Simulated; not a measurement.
# K2Ho2Si2S8, a composed functional: a self-consistent calculation at fixed positions

Program: an electronic-structure code (development build), plane waves with its own PAW datasets. The cell is a known structure type with other elements put in, at an estimated volume. It was generated, and needn't be a real material.

## Input

Lengths are in Å, energies in eV and positions fractional. Keys for the starting density, mixing and convergence are left out.

```yaml
crystal:
  lattice:
    - [6.428573, 0.0, 0.0]
    - [0.0, 6.673868, 0.0]
    - [-2.70853, 0.0, 8.292645]
  atoms:
    - { symbol: K, position: [0.2699, 0.1877, 0.0642] }
    - { symbol: K, position: [0.7301, 0.6877, 0.9358] }
    - { symbol: Ho, position: [0.23071, 0.16631, 0.54946] }
    - { symbol: Ho, position: [0.76929, 0.66631, 0.45054] }
    - { symbol: Si, position: [0.2179, 0.7034, 0.326] }
    - { symbol: Si, position: [0.7821, 0.2034, 0.674] }
    - { symbol: S, position: [0.0175, 0.4392, 0.2998] }
    - { symbol: S, position: [0.9825, 0.9392, 0.7002] }
    - { symbol: S, position: [0.9751, 0.9384, 0.2815] }
    - { symbol: S, position: [0.0249, 0.4384, 0.7185] }
    - { symbol: S, position: [0.5833, 0.2025, 0.8298] }
    - { symbol: S, position: [0.4167, 0.7025, 0.1702] }
    - { symbol: S, position: [0.4254, 0.7592, 0.569] }
    - { symbol: S, position: [0.5746, 0.2592, 0.431] }
kpoints:
  mp_grid: { grid: [3, 3, 2], shift: [0.5, 0.0, 0.0] }
magnetization:
  spin_polarized: false
scf:
  occupations: { method: fermi_dirac }
  lower_state_search: "off"
hamiltonian:
  pseudopotentials: { kind: paw }
  xc:
    exchange: { pbe: { weight: 1.0, kappa: 1.217, mu: 0.1475 } }
    correlation: lda
basis:
  ecutwfc: 420
```

## Result

- Free energy: -34234.7703 eV per cell, -2445.3407 eV per atom (its zero depends on the PAW datasets)
- Energy extrapolated to zero smearing: -34234.0395 eV per cell
- Valence electrons: 116
- k-points at the start of the run: 8
- Spin: not polarised

Electrons near each atom are the smooth valence density's integral over a sphere (radii in Å: K 1.40, Ho 1.40, Si 1.40, S 1.32). The spheres may overlap, only waves up to 11 Å⁻¹ are summed, and the values aren't ionic charges.

| Atom | Electrons |
|---|---|
| K 1 | 7.81 |
| K 2 | 7.81 |
| Ho 3 | 18.86 |
| Ho 4 | 18.86 |
| Si 5 | 4.03 |
| Si 6 | 4.03 |
| S 7 | 5.46 |
| S 8 | 5.46 |
| S 9 | 5.44 |
| S 10 | 5.44 |
| S 11 | 5.44 |
| S 12 | 5.44 |
| S 13 | 5.45 |
| S 14 | 5.45 |

Long-wave Fourier components of the smooth valence density, as its integral over the cell times exp(-iG·r), in electrons:

| h k l | d, Å | Re | Im |
|---|---|---|---|
| 0 0 1 | 8.293 | -35.3 | 0.00 |
| 1 0 0 | 6.111 | 5.89 | 0.00 |
| 1 0 -1 | 5.865 | -5.91 | 0.00 |
| 0 1 1 | 5.199 | 12.5 | 6.94 |
| 0 1 -1 | 5.199 | -12.5 | -6.94 |
| 1 1 0 | 4.507 | -29.7 | -17.3 |
| 1 -1 0 | 4.507 | 29.7 | -17.3 |
| 1 1 -1 | 4.406 | 13.5 | 12.1 |
| 1 -1 -1 | 4.406 | -13.5 | 12.1 |
| 1 0 1 | 4.320 | -6.77 | 0.00 |
| 0 0 2 | 4.146 | 19.8 | 0.00 |
| 1 0 -2 | 4.068 | 17.8 | 0.00 |
| 1 1 1 | 3.627 | 12.2 | 9.32 |
| 1 -1 1 | 3.627 | -12.2 | 9.32 |

This state isn't known to be the ground state.
